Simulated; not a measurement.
# Cu2Br6K2, PBE: a self-consistent calculation at fixed positions

Program: an electronic-structure code (development build), plane waves with its own PAW datasets. The cell is a known structure type with other elements put in, at an estimated volume. It was generated, and needn't be a real material.

## Input

Lengths are in Å, energies in eV and positions fractional. Keys for the starting density, mixing and convergence are left out.

```yaml
crystal:
  lattice:
    - [3.795437, 6.573888, 0.0]
    - [-3.795437, 6.573888, 0.0]
    - [0.0, 0.0, 6.495787]
  atoms:
    - { symbol: Cu, position: [0.0, 0.0, 0.0] }
    - { symbol: Cu, position: [0.0, 0.0, 0.5] }
    - { symbol: Br, position: [0.153, 0.153, 0.25] }
    - { symbol: Br, position: [0.847, 0.306, 0.75] }
    - { symbol: Br, position: [0.694, 0.153, 0.25] }
    - { symbol: Br, position: [0.847, 0.847, 0.75] }
    - { symbol: Br, position: [0.153, 0.694, 0.25] }
    - { symbol: Br, position: [0.306, 0.847, 0.75] }
    - { symbol: K, position: [0.3333, 0.3334, 0.75] }
    - { symbol: K, position: [0.6666, 0.6667, 0.25] }
kpoints:
  mp_grid: { grid: [3, 3, 3], shift: [0.0, 0.0, 0.5] }
magnetization:
  spin_polarized: false
scf:
  occupations: { method: fermi_dirac }
  lower_state_search: "off"
hamiltonian:
  pseudopotentials: { kind: paw }
  xc: pbe
basis:
  ecutwfc: 420
```

## Result

- Free energy: -33033.2841 eV per cell, -3303.3284 eV per atom (its zero depends on the PAW datasets)
- Energy extrapolated to zero smearing: -33033.1253 eV per cell
- Valence electrons: 98
- k-points at the start of the run: 8
- Spin: not polarised

Electrons near each atom are the smooth valence density's integral over a sphere (radii in Å: Cu 1.40, Br 1.40, K 1.40). The spheres may overlap, only waves up to 11 Å⁻¹ are summed, and the values aren't ionic charges.

| Atom | Electrons |
|---|---|
| Cu 1 | 18.29 |
| Cu 2 | 18.29 |
| Br 3 | 6.08 |
| Br 4 | 6.08 |
| Br 5 | 6.08 |
| Br 6 | 6.08 |
| Br 7 | 6.08 |
| Br 8 | 6.08 |
| K 9 | 7.76 |
| K 10 | 7.76 |

Long-wave Fourier components of the smooth valence density, as its integral over the cell times exp(-iG·r), in electrons:

| h k l | d, Å | Re | Im |
|---|---|---|---|
| 0 1 0 | 6.574 | 37.3 | 0.00 |
| 1 0 0 | 6.574 | 37.3 | 0.00 |
| 1 1 0 | 6.574 | 37.3 | 0.00 |
| 0 1 1 | 4.621 | 4.66 | 0.00 |
| 0 1 -1 | 4.621 | -4.66 | 0.00 |
| 1 0 1 | 4.621 | 4.66 | 0.00 |
| 1 0 -1 | 4.621 | -4.66 | 0.00 |
| 1 1 1 | 4.621 | -4.66 | 0.00 |
| 1 1 -1 | 4.621 | 4.66 | 0.00 |
| 1 -1 0 | 3.795 | 35.8 | 0.01 |
| 1 2 0 | 3.795 | 35.8 | 0.00 |
| 2 1 0 | 3.795 | 35.8 | 0.00 |
| 0 2 0 | 3.287 | 15.0 | 0.00 |
| 2 0 0 | 3.287 | 15.0 | 0.00 |

This state isn't known to be the ground state.
